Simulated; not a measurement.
# MnAuSb, PBE: a self-consistent calculation at fixed positions

Program: an electronic-structure code (development build), plane waves with its own PAW datasets. The cell is strained, with displaced atoms. It was generated, and needn't be a real material.

## Input

Lengths are in Å, energies in eV and positions fractional. Keys for the starting density, mixing and convergence are left out.

```yaml
crystal:
  lattice:
    - [-0.033687, 3.23366, 3.262957]
    - [3.1513, -0.066866, 3.296136]
    - [3.103707, 3.219246, -0.019273]
  atoms:
    - { symbol: Mn, position: [0.504281, 0.512286, 0.492396] }
    - { symbol: Au, position: [0.259347, 0.190328, 0.243092] }
    - { symbol: Sb, position: [0.980491, 0.989995, 0.051023] }
kpoints:
  mp_grid: { grid: [5, 5, 5], shift: [0.5, 0.5, 0.0] }
magnetization:
  spin_polarized: false
scf:
  occupations: { method: fermi_dirac }
  lower_state_search: "off"
hamiltonian:
  pseudopotentials: { kind: paw }
  xc: pbe
basis:
  ecutwfc: 420
```

## Result

- Free energy: -23529.8049 eV per cell, -7843.2683 eV per atom (its zero depends on the PAW datasets)
- Energy extrapolated to zero smearing: -23529.6425 eV per cell
- Valence electrons: 49
- k-points at the start of the run: 63
- Spin: not polarised

Electrons near each atom are the smooth valence density's integral over a sphere (radii in Å: Mn 1.40, Au 1.40, Sb 1.40). The spheres may overlap, only waves up to 11 Å⁻¹ are summed, and the values aren't ionic charges.

| Atom | Electrons |
|---|---|
| Mn 1 | 14.09 |
| Au 2 | 18.02 |
| Sb 3 | 13.11 |

Long-wave Fourier components of the smooth valence density, as its integral over the cell times exp(-iG·r), in electrons:

| h k l | d, Å | Re | Im |
|---|---|---|---|
| 0 1 0 | 3.786 | 3.81 | -11.3 |
| 1 0 0 | 3.736 | -2.18 | -12.1 |
| 0 0 1 | 3.710 | -1.21 | -17.5 |
| 1 1 1 | 3.683 | -6.19 | 12.0 |
| 1 1 0 | 3.289 | 8.23 | -3.34 |
| 1 0 1 | 3.259 | 7.61 | -1.42 |
| 0 1 1 | 3.144 | 8.42 | -7.59 |
| 0 1 -1 | 2.333 | 23.4 | 4.39 |
| 2 1 1 | 2.297 | 23.6 | 1.80 |
| 1 -1 0 | 2.292 | 23.2 | -2.81 |
| 1 2 1 | 2.277 | 21.5 | 4.15 |
| 1 0 -1 | 2.268 | 23.0 | 1.37 |
| 1 1 2 | 2.234 | 22.0 | 0.32 |
| 1 2 0 | 1.989 | -6.19 | 8.06 |

This state isn't known to be the ground state.
